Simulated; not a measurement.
# Li5O6C, a composed functional: a self-consistent calculation at fixed positions

Program: an electronic-structure code (development build), plane waves with its own PAW datasets. The cell is a known structure type with other elements put in, at an estimated volume. It was generated, and needn't be a real material.

## Input

Lengths are in Å, energies in eV and positions fractional. Keys for the starting density, mixing and convergence are left out.

```yaml
crystal:
  lattice:
    - [2.521167, 4.343725, 0.0]
    - [2.521167, -4.343725, 0.0]
    - [1.731122, 0.0, -4.694945]
  atoms:
    - { symbol: Li, position: [0.6686, 0.3314, 0.0] }
    - { symbol: Li, position: [0.3314, 0.6686, 0.0] }
    - { symbol: Li, position: [0.8238, 0.1762, 0.5] }
    - { symbol: Li, position: [0.1762, 0.8238, 0.5] }
    - { symbol: O, position: [0.6184, 0.9228, 0.2361] }
    - { symbol: O, position: [0.0772, 0.3816, 0.7639] }
    - { symbol: O, position: [0.3816, 0.0772, 0.7639] }
    - { symbol: O, position: [0.9228, 0.6184, 0.2361] }
    - { symbol: O, position: [0.7756, 0.7756, 0.7723] }
    - { symbol: O, position: [0.2244, 0.2244, 0.2277] }
    - { symbol: Li, position: [0.5, 0.5, 0.5] }
    - { symbol: C, position: [0.0, 0.0, 0.0] }
kpoints:
  mp_grid: { grid: [4, 4, 4], shift: [0.5, 0.5, 0.5] }
magnetization:
  spin_polarized: false
scf:
  occupations: { method: cold, width: 0.106 }
  lower_state_search: "off"
hamiltonian:
  pseudopotentials: { kind: paw }
  xc: { exchange: b88, correlation: lyp }
basis:
  ecutwfc: 420
```

## Result

- Free energy: -4688.1961 eV per cell, -390.6830 eV per atom (its zero depends on the PAW datasets)
- Energy extrapolated to zero smearing: -4688.1944 eV per cell
- Valence electrons: 55
- k-points at the start of the run: 20
- Spin: not polarised

Electrons near each atom are the smooth valence density's integral over a sphere (radii in Å: Li 1.40, O 0.95, C 1.06). The spheres may overlap, only waves up to 11 Å⁻¹ are summed, and the values aren't ionic charges.

| Atom | Electrons |
|---|---|
| Li 1 | 3.53 |
| Li 2 | 3.53 |
| Li 3 | 3.39 |
| Li 4 | 3.39 |
| O 5 | 5.50 |
| O 6 | 5.50 |
| O 7 | 5.50 |
| O 8 | 5.50 |
| O 9 | 5.46 |
| O 10 | 5.46 |
| Li 11 | 3.46 |
| C 12 | 3.17 |

Long-wave Fourier components of the smooth valence density, as its integral over the cell times exp(-iG·r), in electrons:

| h k l | d, Å | Re | Im |
|---|---|---|---|
| 0 0 1 | 4.695 | 3.97 | 0.00 |
| 1 -1 0 | 4.344 | 3.38 | 0.00 |
| 1 0 0 | 4.155 | 3.46 | 0.00 |
| 0 1 0 | 4.155 | 3.46 | 0.00 |
| 0 1 1 | 3.723 | 2.57 | 0.00 |
| 1 0 1 | 3.723 | 2.57 | 0.00 |
| 1 -1 1 | 3.188 | 1.12 | 0.00 |
| 1 -1 -1 | 3.188 | 1.12 | 0.00 |
| 0 1 -1 | 2.727 | -0.98 | 0.00 |
| 1 0 -1 | 2.727 | -0.98 | 0.00 |
| 1 1 1 | 2.486 | -0.98 | 0.00 |
| 2 -1 0 | 2.470 | -0.83 | 0.00 |
| 1 -2 0 | 2.470 | -0.83 | 0.00 |
| 1 0 2 | 2.376 | -3.18 | 0.00 |

This state isn't known to be the ground state.
